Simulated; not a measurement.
# C8Sc6Rh2, PBE: a self-consistent calculation at fixed positions

Program: an electronic-structure code (development build), plane waves with its own PAW datasets. The cell is disordered. It was generated, and needn't be a real material.

## Input

Lengths are in Å, energies in eV and positions fractional. Keys for the starting density, mixing and convergence are left out.

```yaml
crystal:
  lattice:
    - [6.23767, -0.190156, 0.227621]
    - [0.541246, 5.951055, 0.69995]
    - [0.261803, 0.34128, 5.272286]
  atoms:
    - { symbol: C, position: [0.934708, 0.696214, 0.126336] }
    - { symbol: C, position: [0.193228, 0.371599, 0.028834] }
    - { symbol: C, position: [0.529006, 0.944944, 0.973891] }
    - { symbol: C, position: [0.002709, 0.893756, 0.29036] }
    - { symbol: Sc, position: [0.374196, 0.219749, 0.686919] }
    - { symbol: Sc, position: [0.846557, 0.897595, 0.748192] }
    - { symbol: Sc, position: [0.846401, 0.433031, 0.904673] }
    - { symbol: Sc, position: [0.254158, 0.741355, 0.910113] }
    - { symbol: C, position: [0.731278, 0.250125, 0.615135] }
    - { symbol: C, position: [0.113442, 0.081416, 0.499685] }
    - { symbol: C, position: [0.516423, 0.551756, 0.705816] }
    - { symbol: C, position: [0.356376, 0.140118, 0.120866] }
    - { symbol: Rh, position: [0.685178, 0.538601, 0.349483] }
    - { symbol: Rh, position: [0.082245, 0.466094, 0.410722] }
    - { symbol: Sc, position: [0.683972, 0.086407, 0.275945] }
    - { symbol: Sc, position: [0.341672, 0.803914, 0.389678] }
kpoints:
  mp_grid: { grid: [3, 3, 4], shift: [0.5, 0.5, 0.5] }
magnetization:
  spin_polarized: false
scf:
  occupations: { method: fermi_dirac }
  lower_state_search: "off"
hamiltonian:
  pseudopotentials: { kind: paw }
  xc: pbe
basis:
  ecutwfc: 420
```

## Result

- Free energy: -27616.9973 eV per cell, -1726.0623 eV per atom (its zero depends on the PAW datasets)
- Energy extrapolated to zero smearing: -27616.8462 eV per cell
- Valence electrons: 132
- k-points at the start of the run: 18
- Spin: not polarised

Electrons near each atom are the smooth valence density's integral over a sphere (radii in Å: C 1.06, Sc 1.40, Rh 1.40). The spheres may overlap, only waves up to 11 Å⁻¹ are summed, and the values aren't ionic charges.

| Atom | Electrons |
|---|---|
| C 1 | 3.97 |
| C 2 | 3.66 |
| C 3 | 3.75 |
| C 4 | 3.71 |
| Sc 5 | 10.11 |
| Sc 6 | 10.02 |
| Sc 7 | 9.96 |
| Sc 8 | 10.04 |
| C 9 | 3.76 |
| C 10 | 3.57 |
| C 11 | 3.64 |
| C 12 | 3.75 |
| Rh 13 | 16.75 |
| Rh 14 | 16.48 |
| Sc 15 | 10.07 |
| Sc 16 | 10.23 |

Long-wave Fourier components of the smooth valence density, as its integral over the cell times exp(-iG·r), in electrons:

| h k l | d, Å | Re | Im |
|---|---|---|---|
| 1 0 0 | 6.215 | 3.01 | 3.96 |
| 0 1 0 | 5.906 | -13.5 | 3.65 |
| 0 0 1 | 5.185 | -13.8 | -9.39 |
| 1 1 0 | 4.391 | -6.66 | -1.70 |
| 0 1 1 | 4.299 | 11.9 | 12.2 |
| 1 -1 0 | 4.179 | -14.2 | -6.53 |
| 1 0 1 | 4.134 | 4.37 | -1.72 |
| 1 0 -1 | 3.845 | -5.02 | 1.24 |
| 1 1 1 | 3.708 | -7.85 | 7.62 |
| 0 1 -1 | 3.590 | 2.49 | -2.60 |
| 1 -1 -1 | 3.385 | -6.41 | -12.2 |
| 1 -1 1 | 3.137 | -4.15 | 6.95 |
| 2 0 0 | 3.108 | -15.9 | 1.05 |
| 1 1 -1 | 3.081 | 6.68 | 0.60 |

This state isn't known to be the ground state.
